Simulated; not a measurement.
# V2F6, PBE +U: a self-consistent calculation at fixed positions

Program: an electronic-structure code (development build), plane waves with its own PAW datasets. The cell is a slab in vacuum. It was generated, and needn't be a real material.

## Input

Lengths are in Å, energies in eV and positions fractional. Keys for the starting density, mixing and convergence are left out.

```yaml
crystal:
  lattice:
    - [5.085139, 0.0, 0.0]
    - [2.486573, -4.345494, 0.0]
    - [0.0, 0.0, 20.18632132]
  atoms:
    - { symbol: V, position: [0.966966, 0.951831, 0.42107722], spin: 2.0 }
    - { symbol: V, position: [0.31068, 0.292668, 0.52788639], spin: -2.0 }
    - { symbol: F, position: [0.396796, 0.953724, 0.57892278], spin: 0.0 }
    - { symbol: F, position: [0.985392, 0.575155, 0.57587278], spin: 0.0 }
    - { symbol: F, position: [0.59106, 0.353865, 0.57235265], spin: 0.0 }
    - { symbol: F, position: [0.25366, 0.617201, 0.46804142], spin: 0.0 }
    - { symbol: F, position: [0.641418, 0.009122, 0.47067882], spin: 0.0 }
    - { symbol: F, position: [0.03134, 0.228886, 0.47021661], spin: 0.0 }
kpoints:
  mp_grid: { grid: [4, 4, 1], shift: [0.5, 0.0, 0.0] }
magnetization:
  spin_polarized: true
scf:
  occupations: { method: fermi_dirac }
  lower_state_search: "off"
hamiltonian:
  pseudopotentials: { kind: paw }
  xc: pbe
  hubbard:
    projectors: all-electron-ortho-atomic
    sites: [{ species: V, l: d, u_eff: 3.57 }]
efield:
  axis: 3
  dipole_correction: true
basis:
  ecutwfc: 420
```

## Result

- Free energy: -10672.0636 eV per cell, -1334.0080 eV per atom (its zero depends on the PAW datasets)
- Energy extrapolated to zero smearing: -10672.0503 eV per cell
- Valence electrons: 68
- k-points at the start of the run: 8
- Spin: collinear
- Total spin moment of the cell: about 2.1 μB

Electrons near each atom are the smooth valence density's integral over a sphere (radii in Å: V 1.40, F 0.96). The spheres may overlap, only waves up to 11 Å⁻¹ are summed, and the values aren't ionic charges. The spin moments are the program's own, from other spheres that don't overlap.

| Atom | Electrons | Spin moment, μB |
|---|---|---|
| V 1 | 12.75 | 1.91 |
| V 2 | 13.30 | -0.78 |
| F 3 | 6.63 | 0.03 |
| F 4 | 6.63 | 0.03 |
| F 5 | 6.64 | 0.01 |
| F 6 | 6.80 | 0.00 |
| F 7 | 6.79 | 0.01 |
| F 8 | 6.78 | 0.00 |

Long-wave Fourier components of the smooth valence density, as its integral over the cell times exp(-iG·r), in electrons:

| h k l | d, Å | Re | Im |
|---|---|---|---|
| 0 0 1 | 20.186 | -63.0 | 1.98 |
| 0 0 2 | 10.093 | 49.3 | -3.31 |
| 0 0 3 | 6.729 | -30.6 | 3.38 |
| 0 0 4 | 5.047 | 11.5 | -1.83 |
| 1 0 0 | 4.414 | 4.25 | -9.57 |
| 1 1 0 | 4.364 | -2.40 | 13.7 |
| 0 1 0 | 4.346 | 6.08 | -9.22 |
| 1 0 1 | 4.312 | -1.47 | 1.93 |
| 1 0 -1 | 4.312 | -5.48 | 17.0 |
| 1 1 1 | 4.266 | 5.24 | -20.4 |
| 1 1 -1 | 4.266 | 0.46 | -5.49 |
| 0 1 1 | 4.248 | -2.48 | 2.62 |
| 0 1 -1 | 4.248 | -7.84 | 16.1 |
| 1 0 2 | 4.044 | -2.16 | 4.00 |

This state isn't known to be the ground state.
